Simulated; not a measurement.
# Pr2Ge3C6, a composed functional +U: a self-consistent calculation at fixed positions

Program: an electronic-structure code (development build), plane waves with its own PAW datasets. The cell is a known structure type with other elements put in, then strained and with its atoms displaced. It was generated, and needn't be a real material.

## Input

Lengths are in Å, energies in eV and positions fractional. Keys for the starting density, mixing and convergence are left out.

```yaml
crystal:
  lattice:
    - [6.752907, -0.03341, 0.022617]
    - [-3.405388, 6.083912, -0.008439]
    - [0.01211, 0.001774, 3.691958]
  atoms:
    - { symbol: Pr, position: [0.3375, 0.672914, 0.962354] }
    - { symbol: Pr, position: [0.688117, 0.347862, 0.974536] }
    - { symbol: Ge, position: [0.367533, 0.989209, 0.501635] }
    - { symbol: Ge, position: [0.60536, 0.592497, 0.518431] }
    - { symbol: Ge, position: [0.988494, 0.378823, 0.498126] }
    - { symbol: C, position: [0.717361, 0.009027, 0.458548] }
    - { symbol: C, position: [0.290713, 0.309537, 0.520738] }
    - { symbol: C, position: [0.988676, 0.720404, 0.483608] }
    - { symbol: C, position: [0.179585, 0.997234, 0.974445] }
    - { symbol: C, position: [0.808004, 0.806681, 0.018555] }
    - { symbol: C, position: [0.01305, 0.1781, 0.022312] }
kpoints:
  mp_grid: { grid: [3, 3, 5], shift: [0.5, 0.5, 0.0] }
magnetization:
  spin_polarized: false
scf:
  occupations: { method: fermi_dirac }
hamiltonian:
  pseudopotentials: { kind: paw }
  xc:
    exchange: { pbe: { weight: 1.0, kappa: 0.591, mu: 0.2172 } }
    correlation: pbesol
  hubbard:
    projectors: atomic
    sites: [{ species: Pr, l: f, u: 4.15, j: 0.78 }]
basis:
  ecutwfc: 420
```

## Result

- Free energy: -28238.7555 eV per cell, -2567.1596 eV per atom (its zero depends on the PAW datasets)
- Energy extrapolated to zero smearing: -28238.6226 eV per cell
- Valence electrons: 92
- k-points at the start of the run: 23
- Spin: not polarised

Electrons near each atom are the smooth valence density's integral over a sphere (radii in Å: Pr 1.40, Ge 1.40, C 1.06). The spheres may overlap, only waves up to 11 Å⁻¹ are summed, and the values aren't ionic charges.

| Atom | Electrons |
|---|---|
| Pr 1 | 10.63 |
| Pr 2 | 10.70 |
| Ge 3 | 13.23 |
| Ge 4 | 13.44 |
| Ge 5 | 13.33 |
| C 6 | 3.28 |
| C 7 | 3.37 |
| C 8 | 3.32 |
| C 9 | 3.30 |
| C 10 | 3.24 |
| C 11 | 3.21 |

Eigenvalues of the Hubbard occupation matrices (for one spin):

- Pr 1 4f: 0.01 0.02 0.02 0.04 0.06 0.08 0.90
- Pr 2 4f: 0.02 0.02 0.03 0.04 0.05 0.08 0.90

Long-wave Fourier components of the smooth valence density, as its integral over the cell times exp(-iG·r), in electrons:

| h k l | d, Å | Re | Im |
|---|---|---|---|
| 0 1 0 | 6.067 | -10.0 | -0.05 |
| 1 -1 0 | 5.925 | -8.07 | -1.42 |
| 1 0 0 | 5.876 | -6.91 | 0.23 |
| 0 0 1 | 3.692 | -18.1 | 3.26 |
| 1 -2 0 | 3.485 | -6.42 | -18.4 |
| 1 1 0 | 3.455 | 0.12 | -24.0 |
| 2 -1 0 | 3.376 | -5.37 | 18.1 |
| 0 1 1 | 3.155 | 1.88 | -1.32 |
| 0 1 -1 | 3.152 | 3.37 | 3.78 |
| 1 -1 1 | 3.141 | 2.61 | 1.26 |
| 1 0 1 | 3.135 | 3.32 | -1.78 |
| 1 -1 -1 | 3.126 | 1.17 | 0.95 |
| 1 0 -1 | 3.117 | 1.07 | 3.44 |
| 0 2 0 | 3.034 | 6.60 | 3.12 |

This state isn't known to be the ground state.
